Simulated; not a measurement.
# RhPtGa4, PBE with spin-orbit coupling: a self-consistent calculation at fixed positions

Program: an electronic-structure code (development build), plane waves with its own PAW datasets. The cell is a crystal's, with a point defect. It was generated, and needn't be a real material.

## Input

Lengths are in Å, energies in eV and positions fractional. Keys for the starting density, mixing and convergence are left out.

```yaml
crystal:
  lattice:
    - [-2.724959, 5.720719, 2.881838]
    - [2.746348, -0.013382, 2.929992]
    - [2.74359, 2.874987, -0.010623]
  atoms:
    - { symbol: Rh, position: [0.013614, 0.028787, 0.950593], spin: 1, spin_axis: [0.69038, 0.72344, -0.00267] }
    - { symbol: Pt, position: [0.507778, 0.484588, 0.017445] }
    - { symbol: Ga, position: [0.125511, 0.385666, 0.247351] }
    - { symbol: Ga, position: [0.619252, 0.882604, 0.242006] }
    - { symbol: Ga, position: [0.361181, 0.135087, 0.758272] }
    - { symbol: Ga, position: [0.881381, 0.638784, 0.723973] }
kpoints:
  mp_grid: { grid: [3, 5, 6], shift: [0.5, 0.0, 0.0] }
magnetization:
  noncollinear: true
  spin_orbit: true
scf:
  occupations: { method: fermi_dirac }
hamiltonian:
  pseudopotentials: { kind: paw_fr }
  xc: pbe
basis:
  ecutwfc: 420
```

## Result

- Free energy: -34096.5237 eV per cell, -5682.7540 eV per atom (its zero depends on the PAW datasets)
- Energy extrapolated to zero smearing: -34096.4918 eV per cell
- Valence electrons: 87
- k-points at the start of the run: 90
- Spin: spinor wavefunctions, with every site's spin moment under 0.01 μB

Electrons near each atom are the smooth valence density's integral over a sphere (radii in Å: Rh 1.40, Pt 1.40, Ga 1.40). The spheres may overlap, only waves up to 11 Å⁻¹ are summed, and the values aren't ionic charges.

| Atom | Electrons |
|---|---|
| Rh 1 | 16.84 |
| Pt 2 | 17.51 |
| Ga 3 | 12.47 |
| Ga 4 | 12.43 |
| Ga 5 | 12.53 |
| Ga 6 | 12.37 |

Long-wave Fourier components of the smooth valence density, as its integral over the cell times exp(-iG·r), in electrons:

| h k l | d, Å | Re | Im |
|---|---|---|---|
| 1 0 0 | 6.520 | 0.01 | -1.90 |
| 0 1 0 | 3.513 | -0.35 | -3.13 |
| 1 0 1 | 3.465 | -1.48 | 4.45 |
| 0 1 1 | 3.340 | 1.34 | 0.71 |
| 1 -1 0 | 3.296 | 23.6 | -0.57 |
| 0 0 1 | 3.292 | 22.3 | 2.13 |
| 1 1 1 | 3.277 | 23.4 | -0.23 |
| 2 0 0 | 3.260 | 22.6 | -3.29 |
| 1 1 0 | 2.923 | -14.9 | -0.64 |
| 2 0 1 | 2.871 | -14.8 | -3.71 |
| 1 -1 -1 | 2.740 | -14.6 | -3.93 |
| 2 1 1 | 2.638 | 0.52 | -0.53 |
| 1 0 -1 | 2.596 | -2.74 | -6.20 |
| 2 -1 0 | 2.581 | -0.57 | 0.04 |

This state isn't known to be the ground state.
